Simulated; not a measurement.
# Na2Sc2Se4S, a composed functional: a self-consistent calculation at fixed positions

Program: an electronic-structure code (development build), plane waves with its own PAW datasets. The cell is a crystal's, with a point defect. It was generated, and needn't be a real material.

## Input

Lengths are in Å, energies in eV and positions fractional. Keys for the starting density, mixing and convergence are left out.

```yaml
crystal:
  lattice:
    - [6.215971, 3.524271, -0.031481]
    - [-2.14753, 3.65511, -0.089654]
    - [0.089, -2.567687, 7.338323]
  atoms:
    - { symbol: Na, position: [0.999703, 0.028688, 0.991427] }
    - { symbol: Na, position: [0.528113, 0.502374, 0.997919] }
    - { symbol: Sc, position: [0.249403, 0.761681, 0.496794] }
    - { symbol: Sc, position: [0.73178, 0.250922, 0.484579] }
    - { symbol: Se, position: [0.141937, 0.359693, 0.720993] }
    - { symbol: Se, position: [0.613594, 0.846289, 0.732921] }
    - { symbol: Se, position: [0.370361, 0.140364, 0.285632] }
    - { symbol: Se, position: [0.866274, 0.637665, 0.277632] }
    - { symbol: S, position: [0.200164, 0.527208, 0.173419] }
kpoints:
  mp_grid: { grid: [3, 5, 3], shift: [0.5, 0.5, 0.5] }
magnetization:
  spin_polarized: false
scf:
  occupations: { method: fermi_dirac }
  lower_state_search: "off"
hamiltonian:
  pseudopotentials: { kind: paw }
  xc: { exchange: pbe, correlation: pbe }
basis:
  ecutwfc: 420
```

## Result

- Free energy: -30031.9820 eV per cell, -3336.8869 eV per atom (its zero depends on the PAW datasets)
- Energy extrapolated to zero smearing: -30031.9278 eV per cell
- Valence electrons: 110
- k-points at the start of the run: 23
- Spin: not polarised

Electrons near each atom are the smooth valence density's integral over a sphere (radii in Å: Na 1.40, Sc 1.40, Se 1.40, S 1.32). The spheres may overlap, only waves up to 11 Å⁻¹ are summed, and the values aren't ionic charges.

| Atom | Electrons |
|---|---|
| Na 1 | 8.33 |
| Na 2 | 8.23 |
| Sc 3 | 9.48 |
| Sc 4 | 9.24 |
| Se 5 | 14.98 |
| Se 6 | 14.98 |
| Se 7 | 15.11 |
| Se 8 | 15.03 |
| S 9 | 5.45 |

Long-wave Fourier components of the smooth valence density, as its integral over the cell times exp(-iG·r), in electrons:

| h k l | d, Å | Re | Im |
|---|---|---|---|
| 0 0 1 | 7.283 | -10.5 | -4.75 |
| 1 0 0 | 7.040 | -1.48 | -5.09 |
| 1 0 -1 | 5.557 | 3.06 | 3.54 |
| 1 0 1 | 4.679 | 0.61 | -1.43 |
| 0 1 -1 | 4.115 | -1.40 | -3.06 |
| 0 1 0 | 4.021 | -4.47 | 0.01 |
| 0 0 2 | 3.642 | -19.3 | 2.31 |
| 1 -1 0 | 3.599 | 5.16 | 1.81 |
| 1 1 -1 | 3.594 | 0.65 | -1.40 |
| 2 0 0 | 3.520 | -5.81 | -5.81 |
| 1 -1 1 | 3.513 | -18.3 | 7.49 |
| 1 0 -2 | 3.486 | 4.98 | 5.21 |
| 2 0 -1 | 3.405 | -17.6 | -7.62 |
| 1 1 0 | 3.393 | -19.7 | -0.97 |

This state isn't known to be the ground state.
